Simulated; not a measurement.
# O3LaV, r2SCAN with spin-orbit coupling: a self-consistent calculation at fixed positions

Program: an electronic-structure code (development build), plane waves with its own PAW datasets. The cell is strained, with displaced atoms. It was generated, and needn't be a real material.

## Input

Lengths are in Å, energies in eV and positions fractional. Keys for the starting density, mixing and convergence are left out.

```yaml
crystal:
  lattice:
    - [3.945758, -0.002054, -0.034993]
    - [-0.002054, 3.839895, -0.0019]
    - [-0.034993, -0.0019, 3.863271]
  atoms:
    - { symbol: O, position: [0.466481, 0.448395, 0.980501] }
    - { symbol: O, position: [0.039028, 0.567459, 0.505038] }
    - { symbol: O, position: [0.455264, 0.028046, 0.482887] }
    - { symbol: La, position: [0.052609, 0.074307, 0.032449] }
    - { symbol: V, position: [0.511856, 0.468625, 0.503504] }
kpoints:
  mp_grid: { grid: [5, 5, 5], shift: [0.5, 0.0, 0.0] }
magnetization:
  noncollinear: true
  spin_orbit: true
scf:
  occupations: { method: fermi_dirac }
hamiltonian:
  pseudopotentials: { kind: paw_fr }
  xc: r2scan
basis:
  ecutwfc: 500
```

## Result

- Free energy: -10878.7425 eV per cell, -2175.7485 eV per atom (its zero depends on the PAW datasets)
- Energy extrapolated to zero smearing: -10878.6743 eV per cell
- Valence electrons: 42
- k-points at the start of the run: 63
- Spin: spinor wavefunctions, with every site's spin moment under 0.01 μB

Electrons near each atom are the smooth valence density's integral over a sphere (radii in Å: O 0.95, La 1.40, V 1.40). The spheres may overlap, only waves up to 11 Å⁻¹ are summed, and the values aren't ionic charges.

| Atom | Electrons |
|---|---|
| O 1 | 5.86 |
| O 2 | 5.76 |
| O 3 | 5.87 |
| La 4 | 8.33 |
| V 5 | 13.78 |

Long-wave Fourier components of the smooth valence density, as the integral over the cell of the density times exp(-iG·r), in electrons:

| h k l | d, Å | Re | Im |
|---|---|---|---|
| 1 0 0 | 3.945 | -9.14 | -4.97 |
| 0 0 1 | 3.863 | -9.14 | -0.73 |
| 0 1 0 | 3.840 | -8.87 | -4.91 |
| 1 0 -1 | 2.785 | 7.07 | 0.43 |
| 1 -1 0 | 2.753 | 7.15 | -4.80 |
| 1 1 0 | 2.750 | 6.21 | 2.91 |
| 1 0 1 | 2.736 | 6.44 | -1.10 |
| 0 1 -1 | 2.725 | 6.51 | -0.48 |
| 0 1 1 | 2.722 | 5.98 | -4.16 |
| 1 -1 -1 | 2.255 | 6.01 | 3.49 |
| 1 1 -1 | 2.255 | 5.02 | -2.86 |
| 1 -1 1 | 2.230 | 5.88 | 4.20 |
| 1 1 1 | 2.227 | 3.64 | -1.76 |
| 2 0 0 | 1.973 | 14.5 | -0.21 |

A later search on this cell and these settings reached a state 109 meV per atom lower, so the state above isn't the ground state.
